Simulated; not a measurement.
# Ag2ErIn, PBE: a self-consistent calculation at fixed positions

Program: an electronic-structure code (development build), plane waves with its own PAW datasets. The cell matches entry 1509792 of the Crystallography Open Database, at 0.993 times its volume per atom.

## Input

Lengths are in Å, energies in eV and positions fractional. Keys for the starting density, mixing and convergence are left out.

```yaml
crystal:
  lattice:
    - [0.0, 3.432912, 3.432912]
    - [3.432912, 0.0, 3.432912]
    - [3.432912, 3.432912, 0.0]
  atoms:
    - { symbol: Ag, position: [0.25, 0.25, 0.25] }
    - { symbol: Ag, position: [0.75, 0.75, 0.75] }
    - { symbol: Er, position: [0.0, 0.0, 0.0] }
    - { symbol: In, position: [0.5, 0.5, 0.5] }
kpoints:
  mp_grid: { grid: [5, 5, 5], shift: [0.0, 0.0, 0.0] }
magnetization:
  spin_polarized: false
scf:
  occupations: { method: fermi_dirac }
  lower_state_search: "off"
hamiltonian:
  pseudopotentials: { kind: paw }
  xc: pbe
basis:
  ecutwfc: 420
```

## Result

- Free energy: -32866.2337 eV per cell, -8216.5584 eV per atom (its zero depends on the PAW datasets)
- Energy extrapolated to zero smearing: -32865.9255 eV per cell
- Valence electrons: 73
- k-points at the start of the run: 10
- Spin: not polarised

Electrons near each atom are the smooth valence density's integral over a sphere (radii in Å: Ag 1.40, Er 1.40, In 1.40). The spheres may overlap, only waves up to 11 Å⁻¹ are summed, and the values aren't ionic charges.

| Atom | Electrons |
|---|---|
| Ag 1 | 18.16 |
| Ag 2 | 18.16 |
| Er 3 | 20.08 |
| In 4 | 11.52 |

Long-wave Fourier components of the smooth valence density, as its integral over the cell times exp(-iG·r), in electrons:

| h k l | d, Å | Re | Im |
|---|---|---|---|
| 0 0 1 | 3.964 | 7.62 | 0.00 |
| 0 1 0 | 3.964 | 7.62 | 0.00 |
| 1 0 0 | 3.964 | 7.62 | 0.00 |
| 1 1 1 | 3.964 | 7.62 | 0.00 |
| 0 1 1 | 3.433 | -3.41 | 0.00 |
| 1 0 1 | 3.433 | -3.41 | 0.00 |
| 1 1 0 | 3.433 | -3.41 | 0.00 |
| 1 2 1 | 2.427 | 39.4 | 0.00 |
| 2 1 1 | 2.427 | 39.4 | 0.00 |
| 0 1 -1 | 2.427 | 39.4 | 0.00 |
| 1 0 -1 | 2.427 | 39.4 | 0.00 |
| 1 1 2 | 2.427 | 39.4 | 0.00 |
| 1 -1 0 | 2.427 | 39.4 | 0.00 |
| 0 1 2 | 2.070 | 5.74 | 0.00 |

This state isn't known to be the ground state.
